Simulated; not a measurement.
# Mn2Pt6, r2SCAN: a self-consistent calculation at fixed positions

Program: an electronic-structure code (development build), plane waves with its own PAW datasets. The cell is strained, with displaced atoms. It was generated, and needn't be a real material.

## Input

Lengths are in Å, energies in eV and positions fractional. Keys for the starting density, mixing and convergence are left out.

```yaml
crystal:
  lattice:
    - [3.999099, 0.009758, -3.91331]
    - [-0.004726, 3.89315, -0.014483]
    - [3.942303, -0.019209, 3.856514]
  atoms:
    - { symbol: Mn, position: [0.992466, 0.984928, 0.994057] }
    - { symbol: Mn, position: [0.484781, 0.012976, 0.490246] }
    - { symbol: Pt, position: [0.264429, 0.485855, 0.725453] }
    - { symbol: Pt, position: [0.744304, 0.478113, 0.27689] }
    - { symbol: Pt, position: [0.015476, 0.010727, 0.509216] }
    - { symbol: Pt, position: [0.510348, 0.980447, 0.991258] }
    - { symbol: Pt, position: [0.262506, 0.472173, 0.25417] }
    - { symbol: Pt, position: [0.752668, 0.475926, 0.738036] }
kpoints:
  mp_grid: { grid: [3, 5, 3], shift: [0.0, 0.0, 0.0] }
magnetization:
  spin_polarized: false
scf:
  occupations: { method: gaussian, width: 0.1898 }
  lower_state_search: "off"
hamiltonian:
  pseudopotentials: { kind: paw }
  xc: r2scan
basis:
  ecutwfc: 500
```

## Result

- Free energy: -83026.6658 eV per cell, -10378.3332 eV per atom (its zero depends on the PAW datasets)
- Energy extrapolated to zero smearing: -83026.4971 eV per cell
- Valence electrons: 138
- k-points at the start of the run: 23
- Spin: not polarised

Electrons near each atom are the smooth valence density's integral over a sphere (radii in Å: Mn 1.40, Pt 1.40). The spheres may overlap, only waves up to 11 Å⁻¹ are summed, and the values aren't ionic charges.

| Atom | Electrons |
|---|---|
| Mn 1 | 14.32 |
| Mn 2 | 14.64 |
| Pt 3 | 17.14 |
| Pt 4 | 17.09 |
| Pt 5 | 17.16 |
| Pt 6 | 17.04 |
| Pt 7 | 17.12 |
| Pt 8 | 17.13 |

Long-wave Fourier components of the smooth valence density, as its integral over the cell times exp(-iG·r), in electrons:

| h k l | d, Å | Re | Im |
|---|---|---|---|
| 1 0 0 | 5.594 | -2.91 | -1.03 |
| 0 0 1 | 5.513 | -6.45 | 1.41 |
| 1 0 1 | 3.970 | -2.80 | 4.79 |
| 0 1 0 | 3.893 | -2.29 | -6.39 |
| 1 0 -1 | 3.885 | -1.91 | 1.24 |
| 1 1 0 | 3.201 | 2.17 | -0.95 |
| 0 1 -1 | 3.191 | 5.70 | 3.75 |
| 1 -1 0 | 3.190 | 2.17 | -0.96 |
| 0 1 1 | 3.170 | 3.79 | 5.59 |
| 2 0 0 | 2.797 | -0.63 | 2.60 |
| 1 -1 1 | 2.783 | -0.65 | 3.74 |
| 1 1 1 | 2.776 | -0.41 | 4.82 |
| 1 1 -1 | 2.760 | -0.98 | 1.57 |
| 0 0 2 | 2.757 | 0.59 | 1.20 |

This state isn't known to be the ground state.
